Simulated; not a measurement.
# ClPd2I4, r2SCAN: a self-consistent calculation at fixed positions

Program: an electronic-structure code (development build), plane waves with its own PAW datasets. The cell is a known structure type with other elements put in, at an estimated volume. It was generated, and needn't be a real material.

## Input

Lengths are in Å, energies in eV and positions fractional. Keys for the starting density, mixing and convergence are left out.

```yaml
crystal:
  lattice:
    - [0.0, 6.214288, 0.0]
    - [6.214288, 0.0, 0.0]
    - [3.107144, 3.107144, -6.213796]
  atoms:
    - { symbol: Cl, position: [0.0, 0.0, 0.0] }
    - { symbol: Pd, position: [0.5, 0.5, 0.0] }
    - { symbol: I, position: [0.37, 0.39, 0.74] }
    - { symbol: I, position: [0.61, 0.11, 0.26] }
    - { symbol: I, position: [0.89, 0.87, 0.74] }
    - { symbol: I, position: [0.13, 0.63, 0.26] }
    - { symbol: Pd, position: [0.75, 0.25, 0.5] }
kpoints:
  mp_grid: { grid: [3, 3, 3], shift: [0.0, 0.0, 0.0] }
magnetization:
  spin_polarized: false
scf:
  occupations: { method: fermi_dirac, width: 0.1366 }
  lower_state_search: "off"
hamiltonian:
  pseudopotentials: { kind: paw }
  xc: r2scan
basis:
  ecutwfc: 500
```

## Result

- Free energy: -45165.2473 eV per cell, -6452.1782 eV per atom (its zero depends on the PAW datasets)
- Energy extrapolated to zero smearing: -45164.9926 eV per cell
- Valence electrons: 111
- k-points at the start of the run: 6
- Spin: not polarised

Electrons near each atom are the smooth valence density's integral over a sphere (radii in Å: Cl 1.28, Pd 1.40, I 1.40). The spheres may overlap, only waves up to 11 Å⁻¹ are summed, and the values aren't ionic charges.

| Atom | Electrons |
|---|---|
| Cl 1 | 6.18 |
| Pd 2 | 17.13 |
| I 3 | 15.02 |
| I 4 | 15.02 |
| I 5 | 15.02 |
| I 6 | 15.02 |
| Pd 7 | 17.13 |

Long-wave Fourier components of the smooth valence density, as its integral over the cell times exp(-iG·r), in electrons:

| h k l | d, Å | Re | Im |
|---|---|---|---|
| 0 0 1 | 6.214 | 2.17 | 0.00 |
| 0 1 0 | 5.558 | -10.0 | -13.0 |
| 0 1 1 | 5.558 | -10.0 | 13.0 |
| 1 0 0 | 5.558 | -10.0 | 13.0 |
| 1 0 1 | 5.558 | -10.0 | -13.0 |
| 1 1 1 | 4.394 | 4.72 | 0.00 |
| 1 -1 0 | 4.394 | 4.72 | 0.00 |
| 1 1 0 | 3.588 | 30.5 | 45.8 |
| 1 1 2 | 3.588 | 30.5 | -45.8 |
| 1 -1 1 | 3.588 | 30.5 | 45.8 |
| 1 -1 -1 | 3.588 | 30.5 | -45.8 |
| 0 1 2 | 3.447 | -8.73 | -14.5 |
| 0 1 -1 | 3.447 | -8.73 | 14.5 |
| 1 0 2 | 3.447 | -8.73 | 14.5 |

This state isn't known to be the ground state.
